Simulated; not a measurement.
# Ir4As4S4, r2SCAN: a self-consistent calculation at fixed positions

Program: an electronic-structure code (development build), plane waves with its own PAW datasets. The cell is a known structure type with other elements put in, at an estimated volume. It was generated, and needn't be a real material.

## Input

Lengths are in Å, energies in eV and positions fractional. Keys for the starting density, mixing and convergence are left out.

```yaml
crystal:
  lattice:
    - [5.866926, 0.0, 0.0]
    - [0.0, 5.866926, 0.0]
    - [0.0, 0.0, 5.866926]
  atoms:
    - { symbol: Ir, position: [0.9939, 0.9939, 0.9939], spin: 1.0 }
    - { symbol: Ir, position: [0.5061, 0.0061, 0.4939], spin: 1.0 }
    - { symbol: Ir, position: [0.4939, 0.5061, 0.0061], spin: 1.0 }
    - { symbol: Ir, position: [0.0061, 0.4939, 0.5061], spin: 1.0 }
    - { symbol: As, position: [0.61403, 0.61403, 0.61403] }
    - { symbol: As, position: [0.88597, 0.38597, 0.11403] }
    - { symbol: As, position: [0.11403, 0.88597, 0.38597] }
    - { symbol: As, position: [0.38597, 0.11403, 0.88597] }
    - { symbol: S, position: [0.3838, 0.3838, 0.3838] }
    - { symbol: S, position: [0.1162, 0.6162, 0.8838] }
    - { symbol: S, position: [0.8838, 0.1162, 0.6162] }
    - { symbol: S, position: [0.6162, 0.8838, 0.1162] }
kpoints:
  mp_grid: { grid: [3, 3, 3], shift: [0.5, 0.5, 0.5] }
magnetization:
  spin_polarized: true
scf:
  occupations: { method: fermi_dirac }
hamiltonian:
  pseudopotentials: { kind: paw }
  xc: r2scan
basis:
  ecutwfc: 500
```

## Result

- Free energy: -70884.6692 eV per cell, -5907.0558 eV per atom (its zero depends on the PAW datasets)
- Energy extrapolated to zero smearing: -70884.6692 eV per cell
- Valence electrons: 152
- k-points at the start of the run: 4
- Spin: collinear, with every site's spin moment under 0.01 μB

Electrons near each atom are the smooth valence density's integral over a sphere (radii in Å: Ir 1.40, As 1.40, S 1.32). The spheres may overlap, only waves up to 11 Å⁻¹ are summed, and the values aren't ionic charges.

| Atom | Electrons |
|---|---|
| Ir 1 | 16.20 |
| Ir 2 | 16.20 |
| Ir 3 | 16.20 |
| Ir 4 | 16.20 |
| As 5 | 14.30 |
| As 6 | 14.30 |
| As 7 | 14.30 |
| As 8 | 14.30 |
| S 9 | 5.56 |
| S 10 | 5.56 |
| S 11 | 5.56 |
| S 12 | 5.56 |

Long-wave Fourier components of the smooth valence density, as its integral over the cell times exp(-iG·r), in electrons:

| h k l | d, Å | Re | Im |
|---|---|---|---|
| 0 1 1 | 4.149 | 0.00 | -14.1 |
| 0 1 -1 | 4.149 | 0.00 | -14.1 |
| 1 0 1 | 4.149 | 0.00 | -14.1 |
| 1 0 -1 | 4.149 | 0.00 | 14.1 |
| 1 1 0 | 4.149 | 0.00 | -14.1 |
| 1 -1 0 | 4.149 | 0.00 | -14.1 |
| 1 1 1 | 3.387 | 20.8 | -8.54 |
| 1 1 -1 | 3.387 | 20.8 | 8.54 |
| 1 -1 1 | 3.387 | 20.8 | 8.54 |
| 1 -1 -1 | 3.387 | 20.8 | -8.54 |
| 0 0 2 | 2.933 | 45.4 | 0.00 |
| 0 2 0 | 2.933 | 45.4 | 0.00 |
| 2 0 0 | 2.933 | 45.4 | 0.00 |
| 0 1 2 | 2.624 | 0.00 | 23.9 |

This state isn't known to be the ground state.
